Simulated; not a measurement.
# O2Br3Li6C, r2SCAN: a self-consistent calculation at fixed positions

Program: an electronic-structure code (development build), plane waves with its own PAW datasets. The cell is a crystal's, with a point defect. It was generated, and needn't be a real material.

## Input

Lengths are in Å, energies in eV and positions fractional. Keys for the starting density, mixing and convergence are left out.

```yaml
crystal:
  lattice:
    - [0.046183, 3.913581, -0.047444]
    - [3.888906, 0.046183, -0.008087]
    - [1.989201, 2.106927, -10.653815]
  atoms:
    - { symbol: O, position: [0.03958, 0.128271, 0.825731] }
    - { symbol: O, position: [0.895606, 0.836759, 0.207555] }
    - { symbol: Br, position: [0.374251, 0.325015, 0.359337] }
    - { symbol: Br, position: [0.636151, 0.668227, 0.627124] }
    - { symbol: Li, position: [0.57273, 0.102024, 0.805189] }
    - { symbol: Li, position: [0.11637, 0.580181, 0.785072] }
    - { symbol: Li, position: [0.371974, 0.926945, 0.198457] }
    - { symbol: C, position: [0.937002, 0.383882, 0.195255] }
    - { symbol: Li, position: [0.992882, 0.003755, 0.004782] }
    - { symbol: Br, position: [0.468966, 0.509443, 0.992849] }
    - { symbol: Li, position: [0.168735, 0.162187, 0.621439] }
    - { symbol: Li, position: [0.82891, 0.8363, 0.387542] }
kpoints:
  mp_grid: { grid: [5, 5, 2], shift: [0.5, 0.5, 0.5] }
magnetization:
  spin_polarized: false
scf:
  occupations: { method: cold, width: 0.2606 }
  lower_state_search: "off"
hamiltonian:
  pseudopotentials: { kind: paw }
  xc: r2scan
total_charge: 1
basis:
  ecutwfc: 500
```

## Result

- Free energy: -11010.0409 eV per cell, -917.5034 eV per atom (its zero depends on the PAW datasets)
- Energy extrapolated to zero smearing: -11010.0823 eV per cell
- Valence electrons: 54
- k-points at the start of the run: 25
- Spin: not polarised

Electrons near each atom are the smooth valence density's integral over a sphere (radii in Å: O 0.95, Br 1.40, Li 1.40, C 1.06). The spheres may overlap, only waves up to 11 Å⁻¹ are summed, and the values aren't ionic charges.

| Atom | Electrons |
|---|---|
| O 1 | 5.67 |
| O 2 | 5.59 |
| Br 3 | 6.09 |
| Br 4 | 6.17 |
| Li 5 | 3.23 |
| Li 6 | 3.58 |
| Li 7 | 3.21 |
| C 8 | 3.00 |
| Li 9 | 3.04 |
| Br 10 | 6.03 |
| Li 11 | 2.65 |
| Li 12 | 2.90 |

Long-wave Fourier components of the smooth valence density, as its integral over the cell times exp(-iG·r), in electrons:

| h k l | d, Å | Re | Im |
|---|---|---|---|
| 0 0 1 | 10.624 | 4.55 | -1.19 |
| 0 0 2 | 5.312 | -9.56 | 1.13 |
| 1 0 1 | 3.864 | 6.02 | -1.42 |
| 1 0 0 | 3.831 | 4.35 | 0.30 |
| 0 1 1 | 3.827 | 5.56 | -0.94 |
| 0 1 0 | 3.822 | 2.51 | -0.39 |
| 0 0 3 | 3.541 | -1.27 | 3.36 |
| 1 0 2 | 3.460 | -3.44 | -0.41 |
| 0 1 2 | 3.414 | 2.86 | 1.66 |
| 0 1 -1 | 3.403 | -2.77 | -1.36 |
| 1 0 -1 | 3.390 | 1.25 | -0.69 |
| 1 0 3 | 2.913 | -11.6 | -0.29 |
| 0 1 3 | 2.874 | -9.83 | 1.95 |
| 0 1 -2 | 2.863 | -10.0 | -1.56 |

This state isn't known to be the ground state.
